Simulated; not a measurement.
# Li, a composed functional: a self-consistent calculation at fixed positions

Program: an electronic-structure code (development build), plane waves with its own PAW datasets. The system is an isolated atom, molecule or cluster in a periodic box.

## Input

Lengths are in Å, energies in eV and positions fractional. Keys for the starting density, mixing and convergence are left out.

```yaml
crystal:
  lattice:
    - [10.934819, 0.0, 0.0]
    - [0.0, 11.875507, 0.0]
    - [0.0, 0.0, 10.666716]
  atoms:
    - { symbol: Li, position: [0.428754, 0.078817, 0.253005] }
kpoints:
  mp_grid: { grid: [1, 1, 1], shift: [0.0, 0.0, 0.0] }
magnetization:
  spin_polarized: false
scf:
  occupations: { method: fermi_dirac }
  lower_state_search: "off"
hamiltonian:
  pseudopotentials: { kind: paw }
  xc: { exchange: rpbe, correlation: pbe }
basis:
  ecutwfc: 420
```

## Result

- Free energy: -203.7971 eV per cell, -203.7971 eV per atom (its zero depends on the PAW datasets)
- Energy extrapolated to zero smearing: -203.7278 eV per cell
- Valence electrons: 3
- k-points at the start of the run: 1
- Spin: not polarised

Electrons near each atom are the smooth valence density's integral over a sphere (radii in Å: Li 1.40). The spheres may overlap, only waves up to 11 Å⁻¹ are summed, and the values aren't ionic charges.

| Atom | Electrons |
|---|---|
| Li 1 | 2.20 |

Long-wave Fourier components of the smooth valence density, as its integral over the cell times exp(-iG·r), in electrons:

| h k l | d, Å | Re | Im |
|---|---|---|---|
| 0 1 0 | 11.876 | 2.44 | -1.32 |
| 1 0 0 | 10.935 | -2.46 | -1.18 |
| 0 0 1 | 10.667 | -0.05 | -2.72 |
| 1 1 0 | 8.044 | -2.56 | 0.12 |
| 1 -1 0 | 8.044 | -1.50 | -2.07 |
| 0 1 1 | 7.936 | -1.25 | -2.22 |
| 0 1 -1 | 7.936 | 1.17 | 2.27 |
| 1 0 1 | 7.636 | -1.05 | 2.29 |
| 1 0 -1 | 7.636 | 1.13 | -2.25 |
| 1 1 1 | 6.423 | 0.16 | 2.39 |
| 1 1 -1 | 6.423 | -0.07 | -2.39 |
| 1 -1 1 | 6.423 | -1.91 | 1.44 |
| 1 -1 -1 | 6.423 | 1.96 | -1.37 |
| 0 2 0 | 5.938 | 1.28 | -1.95 |

This state isn't known to be the ground state.
